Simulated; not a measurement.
# Hg2Ca2Ir2, RPBE with spin-orbit coupling: a self-consistent calculation at fixed positions

Program: an electronic-structure code (development build), plane waves with its own PAW datasets. The cell is a known structure type with other elements put in, then strained and with its atoms displaced. It was generated, and needn't be a real material.

## Input

Lengths are in Å, energies in eV and positions fractional. Keys for the starting density, mixing and convergence are left out.

```yaml
crystal:
  lattice:
    - [4.359207, -0.027117, -0.011878]
    - [-2.203087, 3.80671, -0.002636]
    - [-0.017826, -0.01486, 6.53941]
  atoms:
    - { symbol: Hg, position: [0.469139, 0.741088, 0.26331] }
    - { symbol: Hg, position: [0.671411, 0.397788, 0.723017] }
    - { symbol: Ca, position: [0.062631, 0.070203, 0.981004] }
    - { symbol: Ca, position: [0.976334, 0.989109, 0.508196] }
    - { symbol: Ir, position: [0.33764, 0.669255, 0.755139] }
    - { symbol: Ir, position: [0.682064, 0.378544, 0.283226] }
kpoints:
  mp_grid: { grid: [5, 5, 3], shift: [0.5, 0.5, 0.5] }
magnetization:
  noncollinear: true
  spin_orbit: true
scf:
  occupations: { method: fermi_dirac }
hamiltonian:
  pseudopotentials: { kind: paw_fr }
  xc: rpbe
basis:
  ecutwfc: 420
```

## Result

- Free energy: -55335.6416 eV per cell, -9222.6069 eV per atom (its zero depends on the PAW datasets)
- Energy extrapolated to zero smearing: -55335.5877 eV per cell
- Valence electrons: 94
- k-points at the start of the run: 38
- Spin: spinor wavefunctions, with every site's spin moment under 0.01 μB

Electrons near each atom are the smooth valence density's integral over a sphere (radii in Å: Hg 1.40, Ca 1.40, Ir 1.40). The spheres may overlap, only waves up to 11 Å⁻¹ are summed, and the values aren't ionic charges.

| Atom | Electrons |
|---|---|
| Hg 1 | 19.29 |
| Hg 2 | 19.21 |
| Ca 3 | 8.72 |
| Ca 4 | 8.99 |
| Ir 5 | 16.32 |
| Ir 6 | 16.41 |

Long-wave Fourier components of the smooth valence density, as its integral over the cell times exp(-iG·r), in electrons:

| h k l | d, Å | Re | Im |
|---|---|---|---|
| 0 0 1 | 6.539 | -7.23 | 1.60 |
| 1 -1 0 | 3.800 | -0.68 | 0.00 |
| 0 1 0 | 3.793 | -14.5 | 5.67 |
| 1 0 0 | 3.759 | -19.8 | 9.17 |
| 1 -1 -1 | 3.289 | -5.62 | 4.29 |
| 0 1 -1 | 3.288 | -1.94 | 5.58 |
| 1 -1 1 | 3.282 | 7.61 | 2.44 |
| 0 1 1 | 3.274 | 7.31 | -7.37 |
| 0 0 2 | 3.270 | -34.4 | 3.71 |
| 1 0 -1 | 3.269 | -2.56 | -13.9 |
| 1 0 1 | 3.249 | 7.42 | -0.78 |
| 0 1 -2 | 2.482 | 27.8 | -8.42 |
| 1 -1 -2 | 2.482 | 20.8 | 0.49 |
| 1 0 -2 | 2.476 | 29.3 | -6.35 |

This state isn't known to be the ground state.
